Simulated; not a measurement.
# Sb4H12, a composed functional: a self-consistent calculation at fixed positions

Program: an electronic-structure code (development build), plane waves with its own PAW datasets. The cell is a known structure type with other elements put in, then strained and with its atoms displaced. It was generated, and needn't be a real material.

## Input

Lengths are in Å, energies in eV and positions fractional. Keys for the starting density, mixing and convergence are left out.

```yaml
crystal:
  lattice:
    - [6.58535, 0.000331, -0.001026]
    - [0.000331, 6.579703, -0.00123]
    - [-0.001026, -0.00123, 6.584811]
  atoms:
    - { symbol: Sb, position: [0.238682, 0.247735, 0.257387] }
    - { symbol: Sb, position: [0.250673, 0.74026, 0.752145] }
    - { symbol: Sb, position: [0.755277, 0.742117, 0.252434] }
    - { symbol: Sb, position: [0.746793, 0.254756, 0.752041] }
    - { symbol: H, position: [0.180908, 0.52076, 0.985791] }
    - { symbol: H, position: [0.011067, 0.673177, 0.504097] }
    - { symbol: H, position: [0.805221, 0.509368, 0.001864] }
    - { symbol: H, position: [0.004927, 0.309486, 0.494741] }
    - { symbol: H, position: [0.990637, 0.185509, 0.500214] }
    - { symbol: H, position: [0.489782, 0.005545, 0.678655] }
    - { symbol: H, position: [0.996871, 0.805995, 0.502486] }
    - { symbol: H, position: [0.496646, 0.997293, 0.313055] }
    - { symbol: H, position: [0.31646, 0.491183, 0.999651] }
    - { symbol: H, position: [0.494902, 0.00651, 0.178281] }
    - { symbol: H, position: [0.689309, 0.506377, 0.00219] }
    - { symbol: H, position: [0.488211, 0.021397, 0.802797] }
kpoints:
  mp_grid: { grid: [3, 3, 3], shift: [0.5, 0.0, 0.5] }
magnetization:
  spin_polarized: false
scf:
  occupations: { method: gaussian, width: 0.1357 }
  lower_state_search: "off"
hamiltonian:
  pseudopotentials: { kind: paw }
  xc: { exchange: { rpw86: 0.16, b88: 0.84 }, correlation: pbe }
basis:
  ecutwfc: 420
```

## Result

- Free energy: -26218.3495 eV per cell, -1638.6468 eV per atom (its zero depends on the PAW datasets)
- Energy extrapolated to zero smearing: -26218.2915 eV per cell
- Valence electrons: 72
- k-points at the start of the run: 14
- Spin: not polarised

Electrons near each atom are the smooth valence density's integral over a sphere (radii in Å: Sb 1.40, H 0.66). The spheres may overlap, only waves up to 11 Å⁻¹ are summed, and the values aren't ionic charges.

| Atom | Electrons |
|---|---|
| Sb 1 | 12.87 |
| Sb 2 | 12.88 |
| Sb 3 | 12.86 |
| Sb 4 | 12.86 |
| H 5 | 0.66 |
| H 6 | 0.67 |
| H 7 | 0.77 |
| H 8 | 0.72 |
| H 9 | 0.72 |
| H 10 | 0.72 |
| H 11 | 0.68 |
| H 12 | 0.67 |
| H 13 | 0.65 |
| H 14 | 0.66 |
| H 15 | 0.77 |
| H 16 | 0.72 |

Long-wave Fourier components of the smooth valence density, as its integral over the cell times exp(-iG·r), in electrons:

| h k l | d, Å | Re | Im |
|---|---|---|---|
| 1 0 0 | 6.585 | 1.04 | -0.12 |
| 0 0 1 | 6.585 | -0.51 | 0.09 |
| 0 1 0 | 6.580 | -1.75 | -0.07 |
| 1 0 -1 | 4.657 | -3.20 | 1.90 |
| 1 0 1 | 4.656 | -2.83 | -1.08 |
| 0 1 -1 | 4.655 | -3.03 | 1.19 |
| 1 1 0 | 4.655 | -3.00 | -0.54 |
| 1 -1 0 | 4.654 | -3.09 | -0.46 |
| 0 1 1 | 4.654 | -2.91 | -0.20 |
| 1 1 -1 | 3.802 | 2.71 | -41.5 |
| 1 -1 1 | 3.801 | -1.03 | -41.9 |
| 1 -1 -1 | 3.801 | -0.43 | 41.4 |
| 1 1 1 | 3.800 | -0.75 | 41.7 |
| 2 0 0 | 3.293 | -34.3 | -0.85 |

This state isn't known to be the ground state.
